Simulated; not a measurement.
# Fe2Sb4O8, r2SCAN: a self-consistent calculation at fixed positions

Program: an electronic-structure code (development build), plane waves with its own PAW datasets. The cell is a known structure type with other elements put in, at an estimated volume. It was generated, and needn't be a real material.

## Input

Lengths are in Å, energies in eV and positions fractional. Keys for the starting density, mixing and convergence are left out.

```yaml
crystal:
  lattice:
    - [0.0, 0.0, 5.61271097]
    - [4.09584052, -4.09584052, 2.80635598]
    - [4.09584052, 4.09584052, -2.80635598]
  atoms:
    - { symbol: Fe, position: [0.1763, 0.0, 0.0] }
    - { symbol: Fe, position: [0.671, 0.0, 0.0] }
    - { symbol: Sb, position: [0.3316, 0.8367, 0.4999] }
    - { symbol: Sb, position: [0.1683, 0.5001, 0.8367] }
    - { symbol: Sb, position: [0.6684, 0.1633, 0.5001] }
    - { symbol: Sb, position: [0.8317, 0.4999, 0.1633] }
    - { symbol: O, position: [0.857, 0.895, 0.301] }
    - { symbol: O, position: [0.752, 0.699, 0.895] }
    - { symbol: O, position: [0.451, 0.105, 0.699] }
    - { symbol: O, position: [0.556, 0.301, 0.105] }
    - { symbol: O, position: [0.262, 0.101, 0.303] }
    - { symbol: O, position: [0.363, 0.697, 0.101] }
    - { symbol: O, position: [0.06, 0.899, 0.697] }
    - { symbol: O, position: [0.959, 0.303, 0.899] }
kpoints:
  mp_grid: { grid: [4, 3, 3], shift: [0.5, 0.0, 0.0] }
magnetization:
  spin_polarized: false
scf:
  occupations: { method: fermi_dirac }
  lower_state_search: "off"
hamiltonian:
  pseudopotentials: { kind: paw }
  xc: r2scan
basis:
  ecutwfc: 500
```

## Result

- Free energy: -39508.7332 eV per cell, -2822.0524 eV per atom (its zero depends on the PAW datasets)
- Energy extrapolated to zero smearing: -39508.4996 eV per cell
- Valence electrons: 140
- k-points at the start of the run: 18
- Spin: not polarised

Electrons near each atom are the smooth valence density's integral over a sphere (radii in Å: Fe 1.40, Sb 1.40, O 0.95). The spheres may overlap, only waves up to 11 Å⁻¹ are summed, and the values aren't ionic charges.

| Atom | Electrons |
|---|---|
| Fe 1 | 16.92 |
| Fe 2 | 16.94 |
| Sb 3 | 13.01 |
| Sb 4 | 13.01 |
| Sb 5 | 13.01 |
| Sb 6 | 13.01 |
| O 7 | 5.74 |
| O 8 | 5.74 |
| O 9 | 5.74 |
| O 10 | 5.74 |
| O 11 | 5.75 |
| O 12 | 5.75 |
| O 13 | 5.75 |
| O 14 | 5.75 |

Long-wave Fourier components of the smooth valence density, as the integral over the cell of the density times exp(-iG·r), in electrons:

| h k l | d, Å | Re | Im |
|---|---|---|---|
| 0 0 1 | 5.792 | 27.3 | 0.00 |
| 0 1 0 | 5.792 | 27.3 | 0.00 |
| 1 0 0 | 4.630 | -0.86 | -0.46 |
| 1 0 -1 | 4.630 | -0.86 | -0.46 |
| 1 1 0 | 4.630 | -0.86 | -0.46 |
| 1 1 -1 | 4.630 | -0.86 | -0.46 |
| 0 1 1 | 4.096 | -6.40 | 0.00 |
| 0 1 -1 | 4.096 | -6.40 | 0.00 |
| 1 1 1 | 3.068 | -21.0 | -8.94 |
| 1 0 1 | 3.068 | 20.7 | 8.74 |
| 1 0 -2 | 3.068 | -21.0 | -8.94 |
| 1 1 -2 | 3.068 | 20.7 | 8.74 |
| 1 2 0 | 3.068 | 20.7 | 8.74 |
| 1 2 -1 | 3.068 | -21.0 | -8.94 |

This state isn't known to be the ground state. Spin polarisation was switched off, and a magnetic state may lie much lower.
